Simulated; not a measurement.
# Co5Ba2LaS6, PBE: a self-consistent calculation at fixed positions

Program: an electronic-structure code (development build), plane waves with its own PAW datasets. The cell is a known structure type with other elements put in, then strained and with its atoms displaced. It was generated, and needn't be a real material.

## Input

Lengths are in Å, energies in eV and positions fractional. Keys for the starting density, mixing and convergence are left out.

```yaml
crystal:
  lattice:
    - [0.036666, 3.974185, -0.014156]
    - [6.718029, -1.926796, 0.134652]
    - [0.70577, 0.045554, -10.422075]
  atoms:
    - { symbol: Co, position: [0.031188, 0.067942, 0.729289] }
    - { symbol: Co, position: [0.949669, 0.965208, 0.260844] }
    - { symbol: Co, position: [0.039742, 0.019886, 0.013695] }
    - { symbol: Ba, position: [0.2369, 0.513314, 0.285404] }
    - { symbol: Ba, position: [0.731623, 0.464686, 0.715188] }
    - { symbol: La, position: [0.511357, 0.971481, 0.521478] }
    - { symbol: S, position: [0.120147, 0.311192, 0.897036] }
    - { symbol: S, position: [0.881176, 0.713555, 0.097854] }
    - { symbol: S, position: [0.115555, 0.302682, 0.558084] }
    - { symbol: S, position: [0.836037, 0.742594, 0.41635] }
    - { symbol: Co, position: [0.297528, 0.696142, 0.969783] }
    - { symbol: Co, position: [0.680758, 0.23299, 0.030986] }
    - { symbol: S, position: [0.42215, 0.807885, 0.730163] }
    - { symbol: S, position: [0.512859, 0.138465, 0.24478] }
kpoints:
  mp_grid: { grid: [5, 3, 2], shift: [0.0, 0.5, 0.0] }
magnetization:
  spin_polarized: false
scf:
  occupations: { method: fermi_dirac }
  lower_state_search: "off"
hamiltonian:
  pseudopotentials: { kind: paw }
  xc: pbe
basis:
  ecutwfc: 420
```

## Result

- Free energy: -49200.2062 eV per cell, -3514.3004 eV per atom (its zero depends on the PAW datasets)
- Energy extrapolated to zero smearing: -49199.8784 eV per cell
- Valence electrons: 152
- k-points at the start of the run: 16
- Spin: not polarised

Electrons near each atom are the smooth valence density's integral over a sphere (radii in Å: Co 1.39, Ba 1.40, La 1.40, S 1.32). The spheres may overlap, only waves up to 11 Å⁻¹ are summed, and the values aren't ionic charges.

| Atom | Electrons |
|---|---|
| Co 1 | 16.41 |
| Co 2 | 16.86 |
| Co 3 | 16.70 |
| Ba 4 | 7.46 |
| Ba 5 | 7.52 |
| La 6 | 8.49 |
| S 7 | 5.52 |
| S 8 | 5.51 |
| S 9 | 5.47 |
| S 10 | 5.63 |
| Co 11 | 16.36 |
| Co 12 | 16.62 |
| S 13 | 5.48 |
| S 14 | 5.41 |

Long-wave Fourier components of the smooth valence density, as its integral over the cell times exp(-iG·r), in electrons:

| h k l | d, Å | Re | Im |
|---|---|---|---|
| 0 0 1 | 10.433 | 30.2 | -0.91 |
| 0 1 0 | 6.729 | 35.5 | -4.06 |
| 0 1 1 | 5.784 | 10.6 | -8.45 |
| 0 1 -1 | 5.534 | -3.38 | 1.26 |
| 0 0 2 | 5.217 | 8.09 | -7.07 |
| 0 1 2 | 4.223 | -16.6 | -7.50 |
| 0 1 -2 | 4.029 | 5.56 | 9.10 |
| 1 0 0 | 3.829 | 27.8 | -2.80 |
| 1 -1 0 | 3.793 | 12.2 | 9.45 |
| 1 0 1 | 3.620 | 15.9 | -6.16 |
| 1 -1 -1 | 3.572 | -2.60 | 1.51 |
| 1 0 -1 | 3.571 | -2.85 | -2.89 |
| 1 -1 1 | 3.557 | -14.4 | -4.33 |
| 0 0 3 | 3.478 | 41.6 | -1.24 |

This state isn't known to be the ground state.
